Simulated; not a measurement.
# AlRu, a composed functional: a self-consistent calculation at fixed positions

Program: an electronic-structure code (development build), plane waves with its own PAW datasets. The cell is a known structure type with other elements put in, then strained and with its atoms displaced. It was generated, and needn't be a real material.

## Input

Lengths are in Å, energies in eV and positions fractional. Keys for the starting density, mixing and convergence are left out.

```yaml
crystal:
  lattice:
    - [3.014866, -0.005658, 0.005068]
    - [-0.005658, 3.01944, -0.011936]
    - [0.005068, -0.011936, 3.004575]
  atoms:
    - { symbol: Al, position: [0.975845, 0.995889, 0.007321] }
    - { symbol: Ru, position: [0.515556, 0.487842, 0.496067] }
kpoints:
  mp_grid: { grid: [6, 6, 6], shift: [0.5, 0.0, 0.0] }
magnetization:
  spin_polarized: false
scf:
  occupations: { method: fermi_dirac, width: 0.1013 }
  lower_state_search: "off"
hamiltonian:
  pseudopotentials: { kind: paw }
  xc: { exchange: { b88: 0.23, rpw86: 0.77 }, correlation: lda }
basis:
  ecutwfc: 420
```

## Result

- Free energy: -6524.8687 eV per cell, -3262.4343 eV per atom (its zero depends on the PAW datasets)
- Energy extrapolated to zero smearing: -6524.8379 eV per cell
- Valence electrons: 19
- k-points at the start of the run: 108
- Spin: not polarised

Electrons near each atom are the smooth valence density's integral over a sphere (radii in Å: Al 1.40, Ru 1.40). The spheres may overlap, only waves up to 11 Å⁻¹ are summed, and the values aren't ionic charges.

| Atom | Electrons |
|---|---|
| Al 1 | 2.61 |
| Ru 2 | 15.39 |

Long-wave Fourier components of the smooth valence density, as its integral over the cell times exp(-iG·r), in electrons:

| h k l | d, Å | Re | Im |
|---|---|---|---|
| 0 1 0 | 3.019 | -9.19 | -0.74 |
| 1 0 0 | 3.015 | -9.21 | 1.08 |
| 0 0 1 | 3.005 | -9.19 | -0.28 |
| 0 1 -1 | 2.138 | 6.35 | 0.33 |
| 1 -1 0 | 2.137 | 6.28 | -1.11 |
| 1 0 1 | 2.132 | 6.34 | -0.47 |
| 1 1 0 | 2.129 | 6.34 | -0.14 |
| 1 0 -1 | 2.125 | 6.26 | -0.78 |
| 0 1 1 | 2.121 | 6.23 | 0.64 |
| 1 -1 1 | 1.748 | -4.63 | 0.66 |
| 1 1 -1 | 1.740 | -4.63 | 0.17 |
| 1 -1 -1 | 1.735 | -4.53 | 0.85 |
| 1 1 1 | 1.735 | -4.61 | -0.04 |
| 0 2 0 | 1.510 | 2.96 | 0.47 |

This state isn't known to be the ground state.
